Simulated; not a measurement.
# CuPt2P2O8, PBE: a self-consistent calculation at fixed positions

Program: an electronic-structure code (development build), plane waves with its own PAW datasets. The cell is a known structure type with other elements put in, then strained and with its atoms displaced. It was generated, and needn't be a real material.

## Input

Lengths are in Å, energies in eV and positions fractional. Keys for the starting density, mixing and convergence are left out.

```yaml
crystal:
  lattice:
    - [4.793466, 0.022082, 0.002291]
    - [1.940173, 4.959116, 0.047381]
    - [0.402628, 1.969792, 6.224097]
  atoms:
    - { symbol: Cu, position: [0.496329, 0.989464, 0.511372] }
    - { symbol: Pt, position: [0.196647, 0.743772, 0.191319] }
    - { symbol: Pt, position: [0.781552, 0.255613, 0.801708] }
    - { symbol: P, position: [0.853423, 0.332161, 0.28945] }
    - { symbol: P, position: [0.127832, 0.649485, 0.726501] }
    - { symbol: O, position: [0.184072, 0.334379, 0.318794] }
    - { symbol: O, position: [0.822627, 0.665256, 0.650727] }
    - { symbol: O, position: [0.728101, 0.244104, 0.477836] }
    - { symbol: O, position: [0.263946, 0.777519, 0.506327] }
    - { symbol: O, position: [0.903497, 0.146619, 0.134391] }
    - { symbol: O, position: [0.101973, 0.859407, 0.857833] }
    - { symbol: O, position: [0.659025, 0.649533, 0.183343] }
    - { symbol: O, position: [0.324026, 0.373043, 0.836941] }
kpoints:
  mp_grid: { grid: [4, 4, 3], shift: [0.5, 0.0, 0.0] }
magnetization:
  spin_polarized: false
scf:
  occupations: { method: fermi_dirac }
  lower_state_search: "off"
hamiltonian:
  pseudopotentials: { kind: paw }
  xc: pbe
basis:
  ecutwfc: 420
```

## Result

- Free energy: -37712.7436 eV per cell, -2900.9803 eV per atom (its zero depends on the PAW datasets)
- Energy extrapolated to zero smearing: -37712.6338 eV per cell
- Valence electrons: 113
- k-points at the start of the run: 24
- Spin: not polarised

Electrons near each atom are the smooth valence density's integral over a sphere (radii in Å: Cu 1.40, Pt 1.40, P 1.39, O 0.95). The spheres may overlap, only waves up to 11 Å⁻¹ are summed, and the values aren't ionic charges.

| Atom | Electrons |
|---|---|
| Cu 1 | 19.19 |
| Pt 2 | 17.03 |
| Pt 3 | 17.01 |
| P 4 | 10.27 |
| P 5 | 10.09 |
| O 6 | 5.85 |
| O 7 | 5.93 |
| O 8 | 6.13 |
| O 9 | 5.87 |
| O 10 | 5.90 |
| O 11 | 5.89 |
| O 12 | 5.85 |
| O 13 | 6.04 |

Long-wave Fourier components of the smooth valence density, as its integral over the cell times exp(-iG·r), in electrons:

| h k l | d, Å | Re | Im |
|---|---|---|---|
| 0 0 1 | 6.205 | -12.6 | 0.30 |
| 0 1 0 | 4.706 | 7.74 | 1.19 |
| 0 1 1 | 4.478 | 0.10 | -0.35 |
| 1 0 0 | 4.448 | 1.00 | -0.18 |
| 1 1 0 | 4.064 | 16.6 | -0.02 |
| 1 1 1 | 3.794 | 17.1 | 2.59 |
| 1 0 -1 | 3.719 | 33.5 | 0.35 |
| 1 0 1 | 3.520 | 4.91 | -3.09 |
| 0 1 -1 | 3.290 | -24.3 | -2.47 |
| 1 1 -1 | 3.107 | 26.7 | 3.13 |
| 0 0 2 | 3.103 | -7.74 | -1.83 |
| 0 1 2 | 3.064 | 44.3 | -0.74 |
| 1 1 2 | 2.770 | -21.7 | 1.25 |
| 1 -1 0 | 2.765 | -30.8 | -0.48 |

This state isn't known to be the ground state.
